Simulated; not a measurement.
# PrCo2B2, PBE +U: a self-consistent calculation at fixed positions

Program: an electronic-structure code (development build), plane waves with its own PAW datasets. The cell matches entry 1511003 of the Crystallography Open Database, at 1.006 times its volume per atom.

## Input

Lengths are in Å, energies in eV and positions fractional. Keys for the starting density, mixing and convergence are left out.

```yaml
crystal:
  lattice:
    - [-1.80253828, 1.80253828, 4.98459313]
    - [1.80253828, -1.80253828, 4.98459313]
    - [1.80253828, 1.80253828, -4.98459313]
  atoms:
    - { symbol: Pr, position: [0.0, 0.0, 0.0], spin: 2.0 }
    - { symbol: Co, position: [0.75, 0.25, 0.5], spin: 3.0 }
    - { symbol: Co, position: [0.25, 0.75, 0.5], spin: 3.0 }
    - { symbol: B, position: [0.375, 0.375, 0.0] }
    - { symbol: B, position: [0.625, 0.625, 0.0] }
kpoints:
  mp_grid: { grid: [5, 5, 7], shift: [0.5, 0.5, 0.5] }
magnetization:
  spin_polarized: true
scf:
  occupations: { method: gaussian, width: 0.099 }
hamiltonian:
  pseudopotentials: { kind: paw }
  xc: pbe
  hubbard:
    projectors: all-electron-ortho-atomic
    sites: [{ species: Pr, l: f, u_eff: 5.1 }]
basis:
  ecutwfc: 420
```

## Result

- Free energy: -17499.3356 eV per cell, -3499.8671 eV per atom (its zero depends on the PAW datasets)
- Energy extrapolated to zero smearing: -17499.3279 eV per cell
- Valence electrons: 53
- k-points at the start of the run: 88 (the crystal's symmetry wasn't imposed)
- Spin: collinear
- Total spin moment of the cell: about 1.9 μB

Electrons near each atom are the smooth valence density's integral over a sphere (radii in Å: Pr 1.40, Co 1.39, B 1.15). The spheres may overlap, only waves up to 11 Å⁻¹ are summed, and the values aren't ionic charges. The spin moments are the program's own, from other spheres that don't overlap.

| Atom | Electrons | Spin moment, μB |
|---|---|---|
| Pr 1 | 10.56 | 1.98 |
| Co 2 | 17.02 | -0.11 |
| Co 3 | 17.02 | -0.11 |
| B 4 | 2.73 | 0.00 |
| B 5 | 2.73 | 0.00 |

Eigenvalues of the Hubbard occupation matrices (spin up; spin down):

- Pr 1 4f: 0.01 0.01 0.01 0.01 0.01 0.99 0.99; 0.01 0.01 0.01 0.01 0.01 0.01 0.01

Long-wave Fourier components of the smooth valence density, as its integral over the cell times exp(-iG·r), in electrons:

| h k l | d, Å | Re | Im |
|---|---|---|---|
| 1 1 -1 | 4.985 | -21.0 | 0.00 |
| 0 1 0 | 3.390 | 4.27 | 0.00 |
| 1 0 -1 | 3.390 | 4.27 | 0.00 |
| 0 1 -1 | 3.390 | 4.28 | 0.00 |
| 1 0 0 | 3.390 | 4.28 | 0.00 |
| 1 -1 0 | 2.549 | -16.6 | 0.00 |
| 0 0 1 | 2.549 | -16.6 | 0.00 |
| 2 2 -2 | 2.492 | 24.6 | 0.00 |
| 1 2 -1 | 2.443 | 5.20 | 0.00 |
| 1 2 -2 | 2.443 | 5.20 | 0.00 |
| 2 1 -2 | 2.443 | 5.20 | 0.00 |
| 2 1 -1 | 2.443 | 5.20 | 0.00 |
| 0 2 -1 | 2.270 | 24.4 | 0.00 |
| 1 1 0 | 2.270 | 24.5 | 0.00 |

This state isn't known to be the ground state. An open f shell has many self-consistent states, and a run often ends in a higher one.
